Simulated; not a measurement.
# Sc2B2O7, PBEsol: a self-consistent calculation at fixed positions

Program: an electronic-structure code (development build), plane waves with its own PAW datasets. The cell is a known structure type with other elements put in, then strained and with its atoms displaced. It was generated, and needn't be a real material.

## Input

Lengths are in Å, energies in eV and positions fractional. Keys for the starting density, mixing and convergence are left out.

```yaml
crystal:
  lattice:
    - [3.1509, 4.06407, 0.174921]
    - [3.157547, -4.069151, -0.120016]
    - [0.996816, -0.159511, -4.365943]
  atoms:
    - { symbol: Sc, position: [0.313693, 0.707676, 0.459642] }
    - { symbol: Sc, position: [0.690249, 0.300324, 0.511535] }
    - { symbol: B, position: [0.208391, 0.216307, 0.092223] }
    - { symbol: B, position: [0.789166, 0.777316, 0.933094] }
    - { symbol: O, position: [0.982681, 0.042024, 0.944122] }
    - { symbol: O, position: [0.413146, 0.407505, 0.757788] }
    - { symbol: O, position: [0.607124, 0.586938, 0.200548] }
    - { symbol: O, position: [0.387019, 0.118413, 0.277836] }
    - { symbol: O, position: [0.900144, 0.617238, 0.719897] }
    - { symbol: O, position: [0.595661, 0.890824, 0.727302] }
    - { symbol: O, position: [0.088661, 0.372795, 0.277916] }
kpoints:
  mp_grid: { grid: [4, 4, 4], shift: [0.5, 0.0, 0.0] }
magnetization:
  spin_polarized: false
scf:
  occupations: { method: fermi_dirac, width: 0.0139 }
  lower_state_search: "off"
hamiltonian:
  pseudopotentials: { kind: paw }
  xc: pbesol
basis:
  ecutwfc: 420
```

## Result

- Free energy: -8462.4377 eV per cell, -769.3125 eV per atom (its zero depends on the PAW datasets)
- Energy extrapolated to zero smearing: -8462.4329 eV per cell
- Valence electrons: 70
- k-points at the start of the run: 32
- Spin: not polarised

Electrons near each atom are the smooth valence density's integral over a sphere (radii in Å: Sc 1.40, B 1.15, O 0.95). The spheres may overlap, only waves up to 11 Å⁻¹ are summed, and the values aren't ionic charges.

| Atom | Electrons |
|---|---|
| Sc 1 | 10.02 |
| Sc 2 | 10.29 |
| B 3 | 4.45 |
| B 4 | 4.49 |
| O 5 | 5.78 |
| O 6 | 5.63 |
| O 7 | 5.80 |
| O 8 | 5.87 |
| O 9 | 5.68 |
| O 10 | 5.73 |
| O 11 | 5.76 |

Long-wave Fourier components of the smooth valence density, as its integral over the cell times exp(-iG·r), in electrons:

| h k l | d, Å | Re | Im |
|---|---|---|---|
| 1 0 0 | 4.942 | -8.54 | 1.13 |
| 0 1 0 | 4.875 | -7.66 | -1.97 |
| 0 0 1 | 4.366 | -9.45 | 0.38 |
| 1 -1 0 | 4.059 | 2.20 | 0.67 |
| 0 1 1 | 3.663 | 0.92 | 1.65 |
| 1 0 1 | 3.502 | -0.56 | 2.32 |
| 1 -1 -1 | 3.086 | 17.6 | 0.15 |
| 1 0 -1 | 3.082 | 16.6 | 0.15 |
| 1 1 0 | 3.081 | 0.55 | -2.31 |
| 0 1 -1 | 2.954 | 12.5 | -1.83 |
| 1 -1 1 | 2.871 | 17.2 | 3.32 |
| 1 1 1 | 2.818 | -15.0 | -0.21 |
| 2 -1 0 | 2.490 | 6.72 | 2.42 |
| 2 0 0 | 2.471 | 2.41 | 1.07 |

This state isn't known to be the ground state.
